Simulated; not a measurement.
# BiGe2Au2, PBEsol: a self-consistent calculation at fixed positions

Program: an electronic-structure code (development build), plane waves with its own PAW datasets. The cell is a known structure type with other elements put in, at an estimated volume. It was generated, and needn't be a real material.

## Input

Lengths are in Å, energies in eV and positions fractional. Keys for the starting density, mixing and convergence are left out.

```yaml
crystal:
  lattice:
    - [0.0, 4.519753, 0.0]
    - [4.519753, 0.0, 0.0]
    - [2.259877, 2.259877, -5.27556]
  atoms:
    - { symbol: Bi, position: [0.0, 0.0, 0.0] }
    - { symbol: Ge, position: [0.375, 0.375, 0.25] }
    - { symbol: Ge, position: [0.625, 0.625, 0.75] }
    - { symbol: Au, position: [0.75, 0.25, 0.5] }
    - { symbol: Au, position: [0.25, 0.75, 0.5] }
kpoints:
  mp_grid: { grid: [4, 4, 4], shift: [0.0, 0.0, 0.0] }
magnetization:
  spin_polarized: false
scf:
  occupations: { method: fermi_dirac }
  lower_state_search: "off"
hamiltonian:
  pseudopotentials: { kind: paw }
  xc: pbesol
basis:
  ecutwfc: 420
```

## Result

- Free energy: -46762.6228 eV per cell, -9352.5246 eV per atom (its zero depends on the PAW datasets)
- Energy extrapolated to zero smearing: -46762.5896 eV per cell
- Valence electrons: 81
- k-points at the start of the run: 13
- Spin: not polarised

Electrons near each atom are the smooth valence density's integral over a sphere (radii in Å: Bi 1.40, Ge 1.40, Au 1.40). The spheres may overlap, only waves up to 11 Å⁻¹ are summed, and the values aren't ionic charges.

| Atom | Electrons |
|---|---|
| Bi 1 | 12.56 |
| Ge 2 | 12.94 |
| Ge 3 | 12.94 |
| Au 4 | 17.89 |
| Au 5 | 17.89 |

Long-wave Fourier components of the smooth valence density, as its integral over the cell times exp(-iG·r), in electrons:

| h k l | d, Å | Re | Im |
|---|---|---|---|
| 0 0 1 | 5.276 | -20.3 | 0.00 |
| 0 1 0 | 4.155 | -5.54 | 0.00 |
| 0 1 1 | 4.155 | -5.54 | 0.00 |
| 1 0 0 | 4.155 | -5.54 | 0.00 |
| 1 0 1 | 4.155 | -5.54 | 0.00 |
| 1 -1 0 | 3.196 | 3.59 | 0.00 |
| 1 1 1 | 3.196 | 3.59 | 0.00 |
| 0 1 2 | 2.776 | 20.1 | 0.00 |
| 0 1 -1 | 2.776 | 20.1 | 0.00 |
| 1 0 2 | 2.776 | 20.1 | 0.00 |
| 1 0 -1 | 2.776 | 20.1 | 0.00 |
| 1 1 2 | 2.733 | 28.4 | 0.00 |
| 1 -1 1 | 2.733 | 28.4 | 0.00 |
| 1 -1 -1 | 2.733 | 28.4 | 0.00 |

This state isn't known to be the ground state.
